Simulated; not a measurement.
# O12Mn4Ge4, PBE +U: a self-consistent calculation at fixed positions

Program: an electronic-structure code (development build), plane waves with its own PAW datasets. The cell is a known structure type with other elements put in, at an estimated volume. It was generated, and needn't be a real material.

## Input

Lengths are in Å, energies in eV and positions fractional. Keys for the starting density, mixing and convergence are left out.

```yaml
crystal:
  lattice:
    - [4.68087489, 0.0, 0.0]
    - [0.0, 7.82415618, 0.0]
    - [0.0, 0.0, 5.77627985]
  atoms:
    - { symbol: O, position: [0.2672, 0.0753, 0.25], spin: 0.0 }
    - { symbol: O, position: [0.2672, 0.0753, 0.75], spin: 0.0 }
    - { symbol: O, position: [0.7328, 0.9247, 0.25], spin: 0.0 }
    - { symbol: O, position: [0.7328, 0.9247, 0.75], spin: 0.0 }
    - { symbol: O, position: [0.2672, 0.4247, 0.25], spin: 0.0 }
    - { symbol: O, position: [0.2672, 0.4247, 0.75], spin: 0.0 }
    - { symbol: O, position: [0.7328, 0.5753, 0.25], spin: 0.0 }
    - { symbol: O, position: [0.7328, 0.5753, 0.75], spin: 0.0 }
    - { symbol: Mn, position: [0.5, 0.0, 0.0], spin: 4.5 }
    - { symbol: Mn, position: [0.5, 0.0, 0.5], spin: 4.5 }
    - { symbol: Mn, position: [0.5, 0.5, 0.0], spin: -4.5 }
    - { symbol: Mn, position: [0.5, 0.5, 0.5], spin: -4.5 }
    - { symbol: Ge, position: [0.0515, 0.25, 0.25], spin: 0.0 }
    - { symbol: Ge, position: [0.0515, 0.25, 0.75], spin: 0.0 }
    - { symbol: Ge, position: [0.9485, 0.75, 0.25], spin: 0.0 }
    - { symbol: Ge, position: [0.9485, 0.75, 0.75], spin: 0.0 }
    - { symbol: O, position: [0.8425, 0.25, 0.0], spin: 0.0 }
    - { symbol: O, position: [0.8425, 0.25, 0.5], spin: 0.0 }
    - { symbol: O, position: [0.1575, 0.75, 0.0], spin: 0.0 }
    - { symbol: O, position: [0.1575, 0.75, 0.5], spin: 0.0 }
kpoints:
  mp_grid: { grid: [4, 3, 3], shift: [0.5, 0.5, 0.0] }
magnetization:
  spin_polarized: true
scf:
  occupations: { method: fermi_dirac }
hamiltonian:
  pseudopotentials: { kind: paw }
  xc: pbe
  hubbard:
    projectors: all-electron-ortho-atomic
    sites: [{ species: Mn, l: d, u_eff: 2.54 }]
basis:
  ecutwfc: 420
```

## Result

- Free energy: -39576.8786 eV per cell, -1978.8439 eV per atom (its zero depends on the PAW datasets)
- Energy extrapolated to zero smearing: -39576.8537 eV per cell
- Valence electrons: 188
- k-points at the start of the run: 12
- Spin: collinear
- Total spin moment of the cell: about 0.0 μB

Electrons near each atom are the smooth valence density's integral over a sphere (radii in Å: O 0.95, Mn 1.40, Ge 1.40). The spheres may overlap, only waves up to 11 Å⁻¹ are summed, and the values aren't ionic charges. The spin moments are the program's own, from other spheres that don't overlap.

| Atom | Electrons | Spin moment, μB |
|---|---|---|
| O 1 | 5.93 | 0.06 |
| O 2 | 5.93 | 0.06 |
| O 3 | 5.93 | 0.06 |
| O 4 | 5.93 | 0.06 |
| O 5 | 5.93 | -0.06 |
| O 6 | 5.93 | -0.06 |
| O 7 | 5.93 | -0.06 |
| O 8 | 5.93 | -0.06 |
| Mn 9 | 15.22 | 3.77 |
| Mn 10 | 15.22 | 3.77 |
| Mn 11 | 15.22 | -3.77 |
| Mn 12 | 15.22 | -3.77 |
| Ge 13 | 15.48 | 0.00 |
| Ge 14 | 15.48 | 0.00 |
| Ge 15 | 15.48 | 0.00 |
| Ge 16 | 15.48 | 0.00 |
| O 17 | 5.87 | 0.00 |
| O 18 | 5.87 | 0.00 |
| O 19 | 5.87 | 0.00 |
| O 20 | 5.87 | 0.00 |

Long-wave Fourier components of the smooth valence density, as its integral over the cell times exp(-iG·r), in electrons:

| h k l | d, Å | Re | Im |
|---|---|---|---|
| 1 0 0 | 4.681 | 0.61 | 0.00 |
| 1 1 0 | 4.017 | -15.6 | 0.00 |
| 1 -1 0 | 4.017 | 15.6 | 0.00 |
| 0 2 0 | 3.912 | 7.92 | 0.00 |
| 1 2 0 | 3.002 | -89.4 | 0.00 |
| 1 -2 0 | 3.002 | -89.4 | 0.00 |
| 0 0 2 | 2.888 | -14.5 | 0.00 |
| 1 0 2 | 2.458 | -56.5 | 0.00 |
| 1 0 -2 | 2.458 | -56.5 | 0.00 |
| 1 1 2 | 2.345 | 36.6 | 0.00 |
| 1 1 -2 | 2.345 | 36.6 | 0.00 |
| 1 -1 2 | 2.345 | -36.6 | 0.00 |
| 1 -1 -2 | 2.345 | -36.6 | 0.00 |
| 2 0 0 | 2.340 | 26.5 | 0.00 |

This state isn't known to be the ground state.
